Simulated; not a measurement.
# O2Bi2F2Ca2, a composed functional: a self-consistent calculation at fixed positions

Program: an electronic-structure code (development build), plane waves with its own PAW datasets. The cell is strained, with displaced atoms. It was generated, and needn't be a real material.

## Input

Lengths are in Å, energies in eV and positions fractional. Keys for the starting density, mixing and convergence are left out.

```yaml
crystal:
  lattice:
    - [2.644228, 2.585252, -0.015042]
    - [2.621537, -2.562562, 0.012415]
    - [0.006661, 0.069615, -13.474431]
  atoms:
    - { symbol: O, position: [0.28281, 0.202665, 0.008275] }
    - { symbol: O, position: [0.820965, 0.791425, 0.005753] }
    - { symbol: Bi, position: [0.248297, 0.670894, 0.88647] }
    - { symbol: Bi, position: [0.748281, 0.253953, 0.099893] }
    - { symbol: F, position: [0.240558, 0.248712, 0.506143] }
    - { symbol: F, position: [0.802397, 0.715289, 0.495915] }
    - { symbol: Ca, position: [0.311155, 0.740724, 0.610125] }
    - { symbol: Ca, position: [0.729287, 0.268722, 0.40577] }
kpoints:
  mp_grid: { grid: [3, 3, 1], shift: [0, 0, 0] }
magnetization:
  spin_polarized: false
scf:
  occupations: { method: gaussian, width: 0.0145 }
hamiltonian:
  pseudopotentials: { kind: paw }
  xc:
    exchange: pbe
    correlation: pbe
    exx: { coeff: 0.144, omega: 0.26 }
basis:
  ecutwfc: 420
```

## Result

The hybrid ran on the mesh above. Its free energy and density were then corrected to a 5×5×2 mesh, by adding the change that a PBE run showed between the two meshes.

- Free energy: -31184.2924 eV per cell, -3898.0366 eV per atom (its zero depends on the PAW datasets)
- Valence electrons: 76
- k-points at the start of the run: 5
- Spin: not polarised

Electrons near each atom are the smooth valence density's integral over a sphere (radii in Å: O 0.95, Bi 1.40, F 0.96, Ca 1.40). The spheres may overlap, only waves up to 11 Å⁻¹ are summed, and the values aren't ionic charges.

| Atom | Electrons |
|---|---|
| O 1 | 5.66 |
| O 2 | 5.67 |
| Bi 3 | 12.60 |
| Bi 4 | 12.80 |
| F 5 | 6.78 |
| F 6 | 6.79 |
| Ca 7 | 8.39 |
| Ca 8 | 8.56 |

Long-wave Fourier components of the smooth valence density, as its integral over the cell times exp(-iG·r), in electrons:

| h k l | d, Å | Re | Im |
|---|---|---|---|
| 0 0 1 | 13.474 | 5.29 | 1.29 |
| 0 0 2 | 6.737 | 35.2 | -1.05 |
| 0 0 3 | 4.491 | -6.28 | -3.12 |
| 1 0 0 | 3.697 | 0.20 | -0.25 |
| 0 1 0 | 3.665 | -4.36 | -1.20 |
| 1 0 1 | 3.573 | 20.1 | -1.25 |
| 1 0 -1 | 3.558 | -17.4 | 0.71 |
| 0 1 -1 | 3.543 | 19.0 | 1.86 |
| 0 1 1 | 3.530 | -16.3 | -3.32 |
| 0 0 4 | 3.369 | -4.28 | -2.69 |
| 1 0 2 | 3.252 | 7.22 | 3.55 |
| 1 0 -2 | 3.230 | -2.23 | 0.33 |
| 0 1 -2 | 3.229 | 5.43 | 1.66 |
| 0 1 2 | 3.210 | -4.62 | -6.97 |

This state isn't known to be the ground state.
